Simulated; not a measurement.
# Hf2Zn4, r2SCAN: a self-consistent calculation at fixed positions

Program: an electronic-structure code (development build), plane waves with its own PAW datasets. The cell is disordered. It was generated, and needn't be a real material.

## Input

Lengths are in Å, energies in eV and positions fractional. Keys for the starting density, mixing and convergence are left out.

```yaml
crystal:
  lattice:
    - [4.181342, 0.183224, -0.044471]
    - [0.111229, 5.081677, 0.267296]
    - [-0.565282, -1.34822, 5.171963]
  atoms:
    - { symbol: Hf, position: [0.880472, 0.813137, 0.057518] }
    - { symbol: Hf, position: [0.442932, 0.463985, 0.259384] }
    - { symbol: Zn, position: [0.507643, 0.001706, 0.443643] }
    - { symbol: Zn, position: [0.417693, 0.492275, 0.762059] }
    - { symbol: Zn, position: [0.302109, 0.060296, 0.846679] }
    - { symbol: Zn, position: [0.969863, 0.715636, 0.547576] }
kpoints:
  mp_grid: { grid: [4, 4, 4], shift: [0.5, 0.0, 0.0] }
magnetization:
  spin_polarized: false
scf:
  occupations: { method: fermi_dirac }
  lower_state_search: "off"
hamiltonian:
  pseudopotentials: { kind: paw }
  xc: r2scan
basis:
  ecutwfc: 500
```

## Result

- Free energy: -44766.9828 eV per cell, -7461.1638 eV per atom (its zero depends on the PAW datasets)
- Energy extrapolated to zero smearing: -44766.9018 eV per cell
- Valence electrons: 100
- k-points at the start of the run: 32
- Spin: not polarised

Electrons near each atom are the smooth valence density's integral over a sphere (radii in Å: Hf 1.40, Zn 1.40). The spheres may overlap, only waves up to 11 Å⁻¹ are summed, and the values aren't ionic charges.

| Atom | Electrons |
|---|---|
| Hf 1 | 23.94 |
| Hf 2 | 23.98 |
| Zn 3 | 11.55 |
| Zn 4 | 11.60 |
| Zn 5 | 11.55 |
| Zn 6 | 11.70 |

Long-wave Fourier components of the smooth valence density, as its integral over the cell times exp(-iG·r), in electrons:

| h k l | d, Å | Re | Im |
|---|---|---|---|
| 0 0 1 | 5.228 | 6.46 | -11.7 |
| 0 1 0 | 4.981 | -5.61 | 21.0 |
| 1 0 0 | 4.149 | -16.1 | -4.95 |
| 0 1 -1 | 4.021 | 3.02 | -4.00 |
| 1 0 -1 | 3.450 | 2.49 | -3.19 |
| 0 1 1 | 3.298 | 7.76 | 15.7 |
| 1 1 0 | 3.253 | -1.70 | 33.8 |
| 1 -1 0 | 3.126 | 33.1 | -17.9 |
| 1 1 -1 | 3.081 | -12.1 | 11.3 |
| 1 0 1 | 3.081 | 19.4 | 12.5 |
| 1 -1 1 | 2.726 | 26.5 | -14.4 |
| 1 -1 -1 | 2.642 | 15.8 | 7.55 |
| 0 0 2 | 2.614 | -1.84 | 0.62 |
| 0 1 -2 | 2.527 | 12.0 | 15.5 |

This state isn't known to be the ground state.
